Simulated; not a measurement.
# BaRhF3, a composed functional: a self-consistent calculation at fixed positions

Program: an electronic-structure code (development build), plane waves with its own PAW datasets. The cell is a known structure type with other elements put in, at an estimated volume. It was generated, and needn't be a real material.

## Input

Lengths are in Å, energies in eV and positions fractional. Keys for the starting density, mixing and convergence are left out.

```yaml
crystal:
  lattice:
    - [4.0769741, 0.0, 0.0]
    - [0.010528, 4.07696422, 0.0]
    - [0.010528, 0.01050824, 4.07694347]
  atoms:
    - { symbol: Ba, position: [0.0, 0.0, 0.0], spin: 0.0 }
    - { symbol: Rh, position: [0.486, 0.486, 0.486], spin: 1.0 }
    - { symbol: F, position: [0.5084, 0.5084, 0.0185], spin: 0.0 }
    - { symbol: F, position: [0.0185, 0.5084, 0.5084], spin: 0.0 }
    - { symbol: F, position: [0.5084, 0.0185, 0.5084], spin: 0.0 }
kpoints:
  mp_grid: { grid: [3, 3, 3], shift: [0, 0, 0] }
magnetization:
  spin_polarized: true
scf:
  occupations: { method: gaussian, width: 0.0607 }
hamiltonian:
  pseudopotentials: { kind: paw }
  xc: { exchange: pbe, correlation: pbe, exx: { coeff: 0.094 } }
basis:
  ecutwfc: 420
```

## Result

The hybrid ran on the mesh above. Its free energy and density were then corrected to a 5×5×5 mesh, by adding the change that a PBE run showed between the two meshes.

- Free energy: -14779.1005 eV per cell, -2955.8201 eV per atom (its zero depends on the PAW datasets)
- Valence electrons: 48
- k-points at the start of the run: 6
- Spin: collinear
- Total spin moment of the cell: about 0.0 μB

Electrons near each atom are the smooth valence density's integral over a sphere (radii in Å: Ba 1.40, Rh 1.40, F 0.96). The spheres may overlap, only waves up to 11 Å⁻¹ are summed, and the values aren't ionic charges. The spin moments are the program's own, from other spheres that don't overlap.

| Atom | Electrons | Spin moment, μB |
|---|---|---|
| Ba 1 | 7.35 | 0.02 |
| Rh 2 | 17.06 | 0.01 |
| F 3 | 6.81 | 0.00 |
| F 4 | 6.81 | 0.00 |
| F 5 | 6.81 | 0.00 |

Long-wave Fourier components of the smooth valence density, as its integral over the cell times exp(-iG·r), in electrons:

| h k l | d, Å | Re | Im |
|---|---|---|---|
| 0 0 1 | 4.077 | -14.0 | -1.19 |
| 0 1 0 | 4.077 | -14.0 | -1.19 |
| 1 0 0 | 4.077 | -14.0 | -1.19 |
| 0 1 1 | 2.887 | 8.26 | 3.04 |
| 1 0 1 | 2.887 | 8.26 | 3.04 |
| 1 1 0 | 2.887 | 8.26 | 3.04 |
| 0 1 -1 | 2.879 | 8.30 | 0.00 |
| 1 0 -1 | 2.879 | 8.30 | 0.00 |
| 1 -1 0 | 2.879 | 8.30 | 0.00 |
| 1 1 1 | 2.360 | 7.40 | -5.29 |
| 1 1 -1 | 2.352 | 7.36 | -1.78 |
| 1 -1 1 | 2.352 | 7.36 | -1.78 |
| 1 -1 -1 | 2.352 | 7.36 | 1.78 |
| 0 0 2 | 2.038 | 19.9 | -0.54 |

This state isn't known to be the ground state.
